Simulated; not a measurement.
# Ni4Zr2, PBEsol +U: a self-consistent calculation at fixed positions

Program: an electronic-structure code (development build), plane waves with its own PAW datasets. The cell is a known structure type with other elements put in, then strained and with its atoms displaced. It was generated, and needn't be a real material.

## Input

Lengths are in Å, energies in eV and positions fractional. Keys for the starting density, mixing and convergence are left out.

```yaml
crystal:
  lattice:
    - [0.0204, 3.272847, 3.241544]
    - [3.282056, 0.004976, 3.256968]
    - [3.259034, 3.265249, 0.027999]
  atoms:
    - { symbol: Ni, position: [0.628685, 0.628483, 0.638919] }
    - { symbol: Ni, position: [0.158276, 0.612424, 0.605668] }
    - { symbol: Ni, position: [0.630375, 0.610252, 0.118611] }
    - { symbol: Ni, position: [0.623319, 0.114836, 0.63725] }
    - { symbol: Zr, position: [0.003426, 0.988238, 0.994383] }
    - { symbol: Zr, position: [0.264848, 0.245661, 0.228864] }
kpoints:
  mp_grid: { grid: [5, 5, 5], shift: [0.0, 0.0, 0.0] }
magnetization:
  spin_polarized: false
scf:
  occupations: { method: fermi_dirac }
  lower_state_search: "off"
hamiltonian:
  pseudopotentials: { kind: paw }
  xc: pbesol
  hubbard:
    projectors: all-electron-ortho-atomic
    sites: [{ species: Zr, l: d, u_eff: 6.0 }]
basis:
  ecutwfc: 420
```

## Result

- Free energy: -31464.6569 eV per cell, -5244.1095 eV per atom (its zero depends on the PAW datasets)
- Energy extrapolated to zero smearing: -31464.5871 eV per cell
- Valence electrons: 96
- k-points at the start of the run: 63
- Spin: not polarised

Electrons near each atom are the smooth valence density's integral over a sphere (radii in Å: Ni 1.38, Zr 1.40). The spheres may overlap, only waves up to 11 Å⁻¹ are summed, and the values aren't ionic charges.

| Atom | Electrons |
|---|---|
| Ni 1 | 18.61 |
| Ni 2 | 18.60 |
| Ni 3 | 18.65 |
| Ni 4 | 18.59 |
| Zr 5 | 10.59 |
| Zr 6 | 10.59 |

Eigenvalues of the Hubbard occupation matrices (for one spin):

- Zr 5 4d: 0.30 0.30 0.32 0.37 0.37
- Zr 6 4d: 0.29 0.31 0.32 0.37 0.37

Long-wave Fourier components of the smooth valence density, as its integral over the cell times exp(-iG·r), in electrons:

| h k l | d, Å | Re | Im |
|---|---|---|---|
| 1 1 1 | 3.778 | -12.0 | -15.5 |
| 0 1 0 | 3.770 | -14.4 | 13.3 |
| 1 0 0 | 3.746 | -16.4 | 12.1 |
| 0 0 1 | 3.735 | -11.7 | 14.8 |
| 1 0 1 | 3.267 | -1.36 | -0.11 |
| 0 1 1 | 3.260 | -0.37 | -0.09 |
| 1 1 0 | 3.235 | 0.99 | 0.65 |
| 1 2 1 | 2.312 | 7.98 | 5.17 |
| 1 -1 0 | 2.308 | 8.46 | 1.57 |
| 1 1 2 | 2.307 | 8.28 | 2.61 |
| 2 1 1 | 2.303 | 8.45 | 5.32 |
| 0 1 -1 | 2.294 | 8.11 | -2.26 |
| 1 0 -1 | 2.281 | 8.42 | 5.25 |
| 1 2 2 | 1.972 | 16.4 | -18.3 |

This state isn't known to be the ground state.
